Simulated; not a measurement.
# Se2Tl, BLYP: a self-consistent calculation at fixed positions

Program: an electronic-structure code (development build), plane waves with its own PAW datasets. The cell is a known structure type with other elements put in, at an estimated volume. It was generated, and needn't be a real material.

## Input

Lengths are in Å, energies in eV and positions fractional. Keys for the starting density, mixing and convergence are left out.

```yaml
crystal:
  lattice:
    - [0.0, 3.501119, 3.501119]
    - [3.501119, 0.0, 3.501119]
    - [3.501119, 3.501119, 0.0]
  atoms:
    - { symbol: Se, position: [0.25, 0.25, 0.25] }
    - { symbol: Se, position: [0.75, 0.75, 0.75] }
    - { symbol: Tl, position: [0.0, 0.0, 0.0] }
kpoints:
  mp_grid: { grid: [5, 5, 5], shift: [0.0, 0.0, 0.0] }
magnetization:
  spin_polarized: false
scf:
  occupations: { method: fermi_dirac }
  lower_state_search: "off"
hamiltonian:
  pseudopotentials: { kind: paw }
  xc: blyp
basis:
  ecutwfc: 420
```

## Result

- Free energy: -22431.3496 eV per cell, -7477.1165 eV per atom (its zero depends on the PAW datasets)
- Energy extrapolated to zero smearing: -22431.2897 eV per cell
- Valence electrons: 45
- k-points at the start of the run: 10
- Spin: not polarised

Electrons near each atom are the smooth valence density's integral over a sphere (radii in Å: Se 1.40, Tl 1.40). The spheres may overlap, only waves up to 11 Å⁻¹ are summed, and the values aren't ionic charges.

| Atom | Electrons |
|---|---|
| Se 1 | 14.74 |
| Se 2 | 14.74 |
| Tl 3 | 11.14 |

Long-wave Fourier components of the smooth valence density, as its integral over the cell times exp(-iG·r), in electrons:

| h k l | d, Å | Re | Im |
|---|---|---|---|
| 0 1 0 | 4.043 | 8.87 | 0.00 |
| 1 0 0 | 4.043 | 8.87 | 0.00 |
| 0 0 1 | 4.043 | 8.87 | 0.00 |
| 1 1 1 | 4.043 | 8.87 | 0.00 |
| 0 1 1 | 3.501 | -15.8 | 0.00 |
| 1 0 1 | 3.501 | -15.8 | 0.00 |
| 1 1 0 | 3.501 | -15.8 | 0.00 |
| 0 1 -1 | 2.476 | 24.3 | 0.00 |
| 1 0 -1 | 2.476 | 24.3 | 0.00 |
| 1 2 1 | 2.476 | 24.3 | 0.00 |
| 1 -1 0 | 2.476 | 24.3 | 0.00 |
| 2 1 1 | 2.476 | 24.3 | 0.00 |
| 1 1 2 | 2.476 | 24.3 | 0.00 |
| 0 1 2 | 2.111 | 4.20 | 0.00 |

This state isn't known to be the ground state.
